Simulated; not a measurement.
# Fe2C2O6, PBE +U: a self-consistent calculation at fixed positions

Program: an electronic-structure code (development build), plane waves with its own PAW datasets. The cell matches entry 9014761 of the Crystallography Open Database, at 0.985 times its volume per atom.

## Input

Lengths are in Å, energies in eV and positions fractional. Keys for the starting density, mixing and convergence are left out.

```yaml
crystal:
  lattice:
    - [2.28186821, 1.3174344, 4.7285662]
    - [-2.28186821, 1.3174344, 4.7285662]
    - [0.0, -2.63487874, 4.7285662]
  atoms:
    - { symbol: Fe, position: [0.0, 0.0, 0.0], spin: 4.0 }
    - { symbol: Fe, position: [0.5, 0.5, 0.5], spin: -4.0 }
    - { symbol: C, position: [0.25, 0.25, 0.25] }
    - { symbol: C, position: [0.75, 0.75, 0.75] }
    - { symbol: O, position: [0.5279, 0.9721, 0.25] }
    - { symbol: O, position: [0.25, 0.5279, 0.9721] }
    - { symbol: O, position: [0.9721, 0.25, 0.5279] }
    - { symbol: O, position: [0.4721, 0.0279, 0.75] }
    - { symbol: O, position: [0.75, 0.4721, 0.0279] }
    - { symbol: O, position: [0.0279, 0.75, 0.4721] }
kpoints:
  mp_grid: { grid: [5, 5, 5], shift: [0.0, 0.0, 0.0] }
magnetization:
  spin_polarized: true
scf:
  occupations: { method: fermi_dirac, width: 0.114 }
hamiltonian:
  pseudopotentials: { kind: paw }
  xc: pbe
  hubbard:
    projectors: all-electron-ortho-atomic
    sites: [{ species: Fe, l: d, u_eff: 3.71 }]
basis:
  ecutwfc: 420
```

## Result

- Free energy: -12861.9801 eV per cell, -1286.1980 eV per atom (its zero depends on the PAW datasets)
- Energy extrapolated to zero smearing: -12861.9801 eV per cell
- Valence electrons: 76
- k-points at the start of the run: 63 (the crystal's symmetry wasn't imposed)
- Spin: collinear
- Total spin moment of the cell: about 0.0 μB

Electrons near each atom are the smooth valence density's integral over a sphere (radii in Å: Fe 1.40, C 1.06, O 0.95). The spheres may overlap, only waves up to 11 Å⁻¹ are summed, and the values aren't ionic charges. The spin moments are the program's own, from other spheres that don't overlap.

| Atom | Electrons | Spin moment, μB |
|---|---|---|
| Fe 1 | 15.80 | 3.36 |
| Fe 2 | 15.80 | -3.36 |
| C 3 | 6.20 | 0.00 |
| C 4 | 6.20 | 0.00 |
| O 5 | 6.07 | 0.00 |
| O 6 | 6.07 | 0.00 |
| O 7 | 6.07 | 0.00 |
| O 8 | 6.07 | 0.00 |
| O 9 | 6.07 | 0.00 |
| O 10 | 6.07 | 0.00 |

Long-wave Fourier components of the smooth valence density, as its integral over the cell times exp(-iG·r), in electrons:

| h k l | d, Å | Re | Im |
|---|---|---|---|
| 0 0 1 | 3.807 | -0.03 | 0.00 |
| 0 1 0 | 3.807 | 0.03 | 0.00 |
| 0 1 1 | 3.453 | 13.3 | 0.00 |
| 1 0 1 | 3.453 | 13.4 | 0.00 |
| 1 1 0 | 3.453 | 13.4 | 0.00 |
| 1 1 2 | 2.640 | 29.8 | 0.00 |
| 1 2 1 | 2.640 | 29.8 | 0.00 |
| 2 1 1 | 2.640 | 29.8 | 0.00 |
| 2 2 2 | 2.364 | -5.67 | 0.00 |
| 2 1 2 | 2.305 | -0.19 | 0.00 |
| 2 2 1 | 2.305 | 0.19 | 0.00 |
| 0 1 -1 | 2.282 | 12.5 | 0.00 |
| 1 0 -1 | 2.282 | 12.4 | 0.00 |
| 1 -1 0 | 2.282 | 12.4 | 0.00 |

This state isn't known to be the ground state.
